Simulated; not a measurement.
# Zn5Ge3La2, r2SCAN: a self-consistent calculation at fixed positions

Program: an electronic-structure code (development build), plane waves with its own PAW datasets. The cell is a crystal's, with a point defect. It was generated, and needn't be a real material.

## Input

Lengths are in Å, energies in eV and positions fractional. Keys for the starting density, mixing and convergence are left out.

```yaml
crystal:
  lattice:
    - [7.567116, -0.078607, -0.241969]
    - [-3.851634, 6.541224, 0.001932]
    - [-0.130251, -0.073999, 4.119071]
  atoms:
    - { symbol: Zn, position: [0.19115, 0.983504, 0.000116] }
    - { symbol: Zn, position: [0.805926, 0.836345, 0.01384] }
    - { symbol: Zn, position: [0.967718, 0.175505, 0.032142] }
    - { symbol: Ge, position: [0.35539, 0.979483, 0.529627] }
    - { symbol: Ge, position: [0.625323, 0.577735, 0.543126] }
    - { symbol: Ge, position: [0.015066, 0.351676, 0.501247] }
    - { symbol: La, position: [0.3177, 0.642339, 0.998382] }
    - { symbol: La, position: [0.666659, 0.332402, 0.036947] }
    - { symbol: Zn, position: [0.289076, 0.293986, 0.434927] }
    - { symbol: Zn, position: [0.015813, 0.756473, 0.487733] }
kpoints:
  mp_grid: { grid: [3, 3, 5], shift: [0.5, 0.0, 0.0] }
magnetization:
  spin_polarized: false
scf:
  occupations: { method: fermi_dirac, width: 0.0912 }
  lower_state_search: "off"
hamiltonian:
  pseudopotentials: { kind: paw }
  xc: r2scan
basis:
  ecutwfc: 500
```

## Result

- Free energy: -42069.0895 eV per cell, -4206.9090 eV per atom (its zero depends on the PAW datasets)
- Energy extrapolated to zero smearing: -42069.0395 eV per cell
- Valence electrons: 124
- k-points at the start of the run: 23
- Spin: not polarised

Electrons near each atom are the smooth valence density's integral over a sphere (radii in Å: Zn 1.40, Ge 1.40, La 1.40). The spheres may overlap, only waves up to 11 Å⁻¹ are summed, and the values aren't ionic charges.

| Atom | Electrons |
|---|---|
| Zn 1 | 11.62 |
| Zn 2 | 11.45 |
| Zn 3 | 11.70 |
| Ge 4 | 13.28 |
| Ge 5 | 13.22 |
| Ge 6 | 13.27 |
| La 7 | 8.24 |
| La 8 | 8.26 |
| Zn 9 | 11.51 |
| Zn 10 | 11.51 |

Long-wave Fourier components of the smooth valence density, as its integral over the cell times exp(-iG·r), in electrons:

| h k l | d, Å | Re | Im |
|---|---|---|---|
| 1 -1 0 | 6.596 | 15.2 | -10.0 |
| 0 1 0 | 6.497 | 3.16 | -2.26 |
| 1 0 0 | 6.468 | 14.8 | -12.0 |
| 0 0 1 | 4.111 | -11.0 | -3.57 |
| 1 -2 0 | 3.795 | -24.1 | -20.8 |
| 2 -1 0 | 3.777 | -9.12 | 25.4 |
| 1 1 0 | 3.722 | -1.43 | -20.8 |
| 1 0 -1 | 3.591 | 8.64 | 17.1 |
| 1 -1 -1 | 3.548 | 1.92 | 14.9 |
| 0 1 -1 | 3.534 | 25.6 | 2.04 |
| 1 -1 1 | 3.432 | 6.82 | 8.70 |
| 0 1 1 | 3.417 | 12.9 | 1.37 |
| 1 0 1 | 3.359 | 4.94 | 7.79 |
| 2 -2 0 | 3.298 | -8.29 | 0.55 |

This state isn't known to be the ground state.
